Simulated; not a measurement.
# W2Ru6, r2SCAN0: a self-consistent calculation at fixed positions

Program: an electronic-structure code (development build), plane waves with its own PAW datasets. The cell is a known structure type with other elements put in, then strained and with its atoms displaced. It was generated, and needn't be a real material.

## Input

Lengths are in Å, energies in eV and positions fractional. Keys for the starting density, mixing and convergence are left out.

```yaml
crystal:
  lattice:
    - [5.340755, -0.004357, 0.041119]
    - [-2.674151, 4.786933, 0.006107]
    - [0.032998, 0.024711, 4.336752]
  atoms:
    - { symbol: W, position: [0.314402, 0.654553, 0.255151] }
    - { symbol: W, position: [0.666158, 0.357129, 0.687943] }
    - { symbol: Ru, position: [0.829192, 0.665488, 0.252456] }
    - { symbol: Ru, position: [0.115116, 0.808693, 0.780575] }
    - { symbol: Ru, position: [0.318954, 0.148961, 0.25197] }
    - { symbol: Ru, position: [0.195959, 0.361005, 0.743664] }
    - { symbol: Ru, position: [0.86317, 0.163134, 0.238053] }
    - { symbol: Ru, position: [0.623109, 0.810024, 0.763821] }
kpoints:
  mp_grid: { grid: [2, 2, 3], shift: [0, 0, 0] }
magnetization:
  spin_polarized: false
scf:
  occupations: { method: fermi_dirac }
hamiltonian:
  pseudopotentials: { kind: paw }
  xc: r2scan0
basis:
  ecutwfc: 500
```

## Result

The hybrid ran on the mesh above. Its free energy and density were then corrected to a 4×4×4 mesh, by adding the change that an r2SCAN run showed between the two meshes.

- Free energy: -56119.0848 eV per cell, -7014.8856 eV per atom (its zero depends on the PAW datasets)
- Valence electrons: 124
- k-points at the start of the run: 8
- Spin: not polarised

Electrons near each atom are the smooth valence density's integral over a sphere (radii in Å: W 1.40, Ru 1.40). The spheres may overlap, only waves up to 11 Å⁻¹ are summed, and the values aren't ionic charges.

| Atom | Electrons |
|---|---|
| W 1 | 12.74 |
| W 2 | 12.75 |
| Ru 3 | 15.78 |
| Ru 4 | 15.66 |
| Ru 5 | 15.59 |
| Ru 6 | 15.73 |
| Ru 7 | 15.50 |
| Ru 8 | 15.65 |

Long-wave Fourier components of the smooth valence density, as its integral over the cell times exp(-iG·r), in electrons:

| h k l | d, Å | Re | Im |
|---|---|---|---|
| 0 1 0 | 4.785 | -3.67 | 4.34 |
| 1 -1 0 | 4.667 | 6.44 | -0.11 |
| 1 0 0 | 4.660 | 4.44 | -2.85 |
| 0 0 1 | 4.336 | -0.64 | -0.99 |
| 0 1 1 | 3.231 | -3.41 | -1.09 |
| 1 0 1 | 3.205 | 5.94 | -6.29 |
| 0 1 -1 | 3.195 | 10.8 | 9.92 |
| 1 -1 1 | 3.189 | -3.20 | 2.41 |
| 1 -1 -1 | 3.164 | 3.73 | 1.98 |
| 1 0 -1 | 3.145 | -0.46 | 2.07 |
| 1 -2 0 | 2.740 | -4.64 | 0.80 |
| 1 1 0 | 2.736 | -4.47 | 0.35 |
| 2 -1 0 | 2.670 | -2.52 | -3.97 |
| 0 2 0 | 2.392 | -24.8 | -2.63 |

This state isn't known to be the ground state.
